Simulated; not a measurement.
# Ni2O5As2Sr3, r2SCAN: a self-consistent calculation at fixed positions

Program: an electronic-structure code (development build), plane waves with its own PAW datasets. The cell is a known structure type with other elements put in, then strained and with its atoms displaced. It was generated, and needn't be a real material.

## Input

Lengths are in Å, energies in eV and positions fractional. Keys for the starting density, mixing and convergence are left out.

```yaml
crystal:
  lattice:
    - [-0.104268, 3.911716, 0.04421]
    - [3.9161, -0.104268, 0.111592]
    - [1.552915, 1.763873, -11.935259]
  atoms:
    - { symbol: Ni, position: [0.953811, 0.938689, 0.155087] }
    - { symbol: Ni, position: [0.103932, 0.102622, 0.851067] }
    - { symbol: O, position: [0.987439, 0.97544, 0.992103] }
    - { symbol: O, position: [0.388168, 0.921064, 0.171908] }
    - { symbol: O, position: [0.899053, 0.358707, 0.156445] }
    - { symbol: O, position: [0.595126, 0.096452, 0.803087] }
    - { symbol: O, position: [0.034075, 0.612112, 0.805842] }
    - { symbol: As, position: [0.819349, 0.790806, 0.413866] }
    - { symbol: As, position: [0.194988, 0.242016, 0.581469] }
    - { symbol: Sr, position: [0.474005, 0.494619, 0.997909] }
    - { symbol: Sr, position: [0.365123, 0.380272, 0.310788] }
    - { symbol: Sr, position: [0.700955, 0.672545, 0.697407] }
kpoints:
  mp_grid: { grid: [5, 5, 2], shift: [0.5, 0.5, 0.0] }
magnetization:
  spin_polarized: false
scf:
  occupations: { method: fermi_dirac, width: 0.0111 }
  lower_state_search: "off"
hamiltonian:
  pseudopotentials: { kind: paw }
  xc: r2scan
basis:
  ecutwfc: 500
```

## Result

- Free energy: -34929.0952 eV per cell, -2910.7579 eV per atom (its zero depends on the PAW datasets)
- Energy extrapolated to zero smearing: -34929.0936 eV per cell
- Valence electrons: 126
- k-points at the start of the run: 26
- Spin: not polarised

Electrons near each atom are the smooth valence density's integral over a sphere (radii in Å: Ni 1.38, O 0.95, As 1.40, Sr 1.40). The spheres may overlap, only waves up to 11 Å⁻¹ are summed, and the values aren't ionic charges.

| Atom | Electrons |
|---|---|
| Ni 1 | 18.76 |
| Ni 2 | 18.23 |
| O 3 | 5.73 |
| O 4 | 5.71 |
| O 5 | 5.74 |
| O 6 | 5.66 |
| O 7 | 5.70 |
| As 8 | 13.88 |
| As 9 | 13.76 |
| Sr 10 | 7.98 |
| Sr 11 | 8.15 |
| Sr 12 | 8.55 |

Long-wave Fourier components of the smooth valence density, as its integral over the cell times exp(-iG·r), in electrons:

| h k l | d, Å | Re | Im |
|---|---|---|---|
| 0 0 1 | 11.995 | 13.9 | 0.85 |
| 0 0 2 | 5.998 | -10.3 | -0.58 |
| 0 0 3 | 3.998 | -25.7 | -4.09 |
| 0 1 0 | 3.893 | 22.6 | -2.96 |
| 1 0 0 | 3.871 | 29.2 | -2.92 |
| 1 0 1 | 3.841 | 19.2 | -2.63 |
| 0 1 1 | 3.821 | 26.5 | -4.69 |
| 0 1 -1 | 3.595 | 0.89 | 0.26 |
| 1 0 -1 | 3.546 | -0.28 | -2.36 |
| 1 0 2 | 3.476 | -1.18 | -4.06 |
| 0 1 2 | 3.432 | -5.79 | -1.65 |
| 0 1 -2 | 3.121 | -1.94 | 0.07 |
| 1 0 -2 | 3.068 | -0.34 | 0.02 |
| 0 0 4 | 2.999 | -23.6 | 0.62 |

This state isn't known to be the ground state.
